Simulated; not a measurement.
# Yb2Au6, r2SCAN: a self-consistent calculation at fixed positions

Program: an electronic-structure code (development build), plane waves with its own PAW datasets. The cell is a slab in vacuum. It was generated, and needn't be a real material.

## Input

Lengths are in Å, energies in eV and positions fractional. Keys for the starting density, mixing and convergence are left out.

```yaml
crystal:
  lattice:
    - [4.912615, 0.0, 0.0]
    - [-0.004075, 4.931871, 0.0]
    - [0.0, 0.0, 13.54269]
  atoms:
    - { symbol: Yb, position: [0.014445, 0.692778, 0.264081], spin: 1.0 }
    - { symbol: Yb, position: [0.495235, 0.313067, 0.054013], spin: -1.0 }
    - { symbol: Au, position: [0.005402, 0.143998, 0.395407], spin: 0.0 }
    - { symbol: Au, position: [0.052629, 0.165114, 0.175334], spin: 0.0 }
    - { symbol: Au, position: [0.499896, 0.870666, 0.164859], spin: 0.0 }
    - { symbol: Au, position: [0.500212, 0.84859, 0.366994], spin: 0.0 }
    - { symbol: Au, position: [0.51039, 0.351676, 0.269882], spin: 0.0 }
    - { symbol: Au, position: [0.997296, 0.654859, 0.047951], spin: 0.0 }
kpoints:
  mp_grid: { grid: [4, 4, 1], shift: [0.5, 0.5, 0.0] }
magnetization:
  spin_polarized: true
scf:
  occupations: { method: fermi_dirac }
hamiltonian:
  pseudopotentials: { kind: paw }
  xc: r2scan
basis:
  ecutwfc: 500
```

## Result

- Free energy: -106593.8508 eV per cell, -13324.2314 eV per atom (its zero depends on the PAW datasets)
- Energy extrapolated to zero smearing: -106593.7234 eV per cell
- Valence electrons: 162
- k-points at the start of the run: 8
- Spin: collinear
- Total spin moment of the cell: about 0.2 μB

Electrons near each atom are the smooth valence density's integral over a sphere (radii in Å: Yb 1.40, Au 1.40). The spheres may overlap, only waves up to 11 Å⁻¹ are summed, and the values aren't ionic charges. The spin moments are the program's own, from other spheres that don't overlap.

| Atom | Electrons | Spin moment, μB |
|---|---|---|
| Yb 1 | 22.23 | 0.34 |
| Yb 2 | 22.10 | -0.12 |
| Au 3 | 17.79 | 0.00 |
| Au 4 | 18.09 | 0.00 |
| Au 5 | 18.09 | 0.00 |
| Au 6 | 17.88 | 0.00 |
| Au 7 | 17.96 | 0.00 |
| Au 8 | 17.84 | 0.00 |

Long-wave Fourier components of the smooth valence density, as the integral over the cell of the density times exp(-iG·r), in electrons:

| h k l | d, Å | Re | Im |
|---|---|---|---|
| 0 0 1 | 13.543 | 26.0 | -112 |
| 0 0 2 | 6.771 | -22.7 | -10.8 |
| 0 1 0 | 4.932 | 4.40 | -0.84 |
| 1 0 0 | 4.913 | -0.71 | -6.78 |
| 0 1 1 | 4.634 | -14.8 | -11.5 |
| 0 1 -1 | 4.634 | -22.0 | 2.98 |
| 1 0 1 | 4.618 | -12.5 | -2.29 |
| 1 0 -1 | 4.618 | -1.17 | -2.00 |
| 0 0 3 | 4.514 | 18.5 | -16.8 |
| 0 1 2 | 3.986 | -11.3 | -3.47 |
| 0 1 -2 | 3.986 | 0.97 | -19.9 |
| 1 0 2 | 3.976 | -6.99 | 8.05 |
| 1 0 -2 | 3.976 | -0.09 | -1.71 |
| 1 -1 0 | 3.482 | 1.40 | -15.3 |

This state isn't known to be the ground state.
